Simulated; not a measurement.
# Ba2CuBrO2, PBE0: a self-consistent calculation at fixed positions

Program: an electronic-structure code (development build), plane waves with its own PAW datasets. The cell is strained, with displaced atoms. It was generated, and needn't be a real material.

## Input

Lengths are in Å, energies in eV and positions fractional. Keys for the starting density, mixing and convergence are left out.

```yaml
crystal:
  lattice:
    - [4.33008, -0.103217, -0.009684]
    - [-2.254429, 3.65085, -0.032489]
    - [-2.217016, 1.152621, 10.074498]
  atoms:
    - { symbol: Ba, position: [0.73577, 0.229989, 0.262268] }
    - { symbol: Ba, position: [0.313203, 0.781269, 0.742808] }
    - { symbol: Cu, position: [0.544749, 0.524938, 0.491623], spin: 1.0 }
    - { symbol: Br, position: [0.993121, 0.997409, 0.987078] }
    - { symbol: O, position: [0.431786, 0.534497, 0.31442] }
    - { symbol: O, position: [0.560737, 0.470519, 0.671482] }
kpoints:
  mp_grid: { grid: [3, 3, 1], shift: [0, 0, 0] }
magnetization:
  spin_polarized: true
scf:
  occupations: { method: fermi_dirac }
hamiltonian:
  pseudopotentials: { kind: paw }
  xc: pbe0
basis:
  ecutwfc: 420
```

## Result

The hybrid ran on the mesh above. Its free energy and density were then corrected to a 5×5×2 mesh, by adding the change that a PBE run showed between the two meshes.

- Free energy: -22457.8940 eV per cell, -3742.9823 eV per atom (its zero depends on the PAW datasets)
- Valence electrons: 58
- k-points at the start of the run: 5
- Spin: collinear, with every site's spin moment under 0.01 μB

Electrons near each atom are the smooth valence density's integral over a sphere (radii in Å: Ba 1.40, Cu 1.40, Br 1.40, O 0.95). The spheres may overlap, only waves up to 11 Å⁻¹ are summed, and the values aren't ionic charges.

| Atom | Electrons |
|---|---|
| Ba 1 | 7.41 |
| Ba 2 | 7.41 |
| Cu 3 | 19.21 |
| Br 4 | 6.11 |
| O 5 | 5.73 |
| O 6 | 5.70 |

Long-wave Fourier components of the smooth valence density, as its integral over the cell times exp(-iG·r), in electrons:

| h k l | d, Å | Re | Im |
|---|---|---|---|
| 0 0 1 | 10.080 | -18.1 | -0.63 |
| 0 0 2 | 5.040 | 2.31 | 2.43 |
| 1 -1 -1 | 3.757 | -19.3 | 2.49 |
| 1 -1 0 | 3.681 | 18.7 | -0.40 |
| 1 0 0 | 3.598 | -22.8 | 4.63 |
| 0 1 0 | 3.579 | -20.1 | 2.62 |
| 1 0 -1 | 3.541 | 17.6 | -4.24 |
| 0 1 1 | 3.482 | 16.3 | -0.61 |
| 1 -1 -2 | 3.379 | 26.0 | -4.63 |
| 0 0 3 | 3.360 | -0.53 | -0.33 |
| 0 1 -1 | 3.273 | 28.4 | -3.66 |
| 1 0 1 | 3.254 | 26.1 | -4.27 |
| 1 -1 1 | 3.220 | -10.3 | 1.59 |
| 1 0 -2 | 3.133 | -5.42 | 4.75 |

This state isn't known to be the ground state.
